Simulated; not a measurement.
# ZnAl2Se4, PBE: a self-consistent calculation at fixed positions

Program: an electronic-structure code (development build), plane waves with its own PAW datasets. The cell is a slab in vacuum. It was generated, and needn't be a real material.

## Input

Lengths are in Å, energies in eV and positions fractional. Keys for the starting density, mixing and convergence are left out.

```yaml
crystal:
  lattice:
    - [6.793744, 0.0, 0.0]
    - [2.288238, 5.101333, 0.0]
    - [0.0, 0.0, 14.441275]
  atoms:
    - { symbol: Zn, position: [0.38658, 0.802729, 0.322399] }
    - { symbol: Al, position: [0.574875, 0.707015, 0.065598] }
    - { symbol: Se, position: [0.871822, 0.314086, 0.115322] }
    - { symbol: Se, position: [0.291964, 0.59883, 0.022333] }
    - { symbol: Se, position: [0.066163, 0.716479, 0.279706] }
    - { symbol: Se, position: [0.487285, 0.016736, 0.192813] }
    - { symbol: Al, position: [0.181144, 0.41296, 0.153329] }
kpoints:
  mp_grid: { grid: [3, 4, 1], shift: [0.5, 0.5, 0.0] }
magnetization:
  spin_polarized: false
scf:
  occupations: { method: fermi_dirac }
  lower_state_search: "off"
hamiltonian:
  pseudopotentials: { kind: paw }
  xc: pbe
basis:
  ecutwfc: 420
```

## Result

- Free energy: -26272.3610 eV per cell, -3753.1944 eV per atom (its zero depends on the PAW datasets)
- Energy extrapolated to zero smearing: -26272.3466 eV per cell
- Valence electrons: 82
- k-points at the start of the run: 6
- Spin: not polarised

Electrons near each atom are the smooth valence density's integral over a sphere (radii in Å: Zn 1.40, Al 1.40, Se 1.40). The spheres may overlap, only waves up to 11 Å⁻¹ are summed, and the values aren't ionic charges.

| Atom | Electrons |
|---|---|
| Zn 1 | 10.93 |
| Al 2 | 2.05 |
| Se 3 | 14.97 |
| Se 4 | 15.06 |
| Se 5 | 14.94 |
| Se 6 | 15.10 |
| Al 7 | 2.21 |

Long-wave Fourier components of the smooth valence density, as its integral over the cell times exp(-iG·r), in electrons:

| h k l | d, Å | Re | Im |
|---|---|---|---|
| 0 0 1 | 14.441 | 29.0 | -56.7 |
| 0 0 2 | 7.221 | -15.1 | -18.2 |
| 1 0 0 | 6.199 | -3.61 | -18.6 |
| 1 0 1 | 5.696 | -10.2 | -1.01 |
| 1 0 -1 | 5.696 | 7.81 | -4.06 |
| 0 1 0 | 5.101 | -4.45 | 17.6 |
| 1 1 0 | 5.092 | 7.62 | -0.03 |
| 0 0 3 | 4.814 | 8.83 | 1.62 |
| 0 1 1 | 4.810 | 0.88 | -14.4 |
| 0 1 -1 | 4.810 | -25.3 | -1.45 |
| 1 1 1 | 4.802 | 4.80 | 2.67 |
| 1 1 -1 | 4.802 | 8.73 | -2.63 |
| 1 0 2 | 4.703 | 11.9 | -1.03 |
| 1 0 -2 | 4.703 | -11.7 | -0.20 |

This state isn't known to be the ground state.
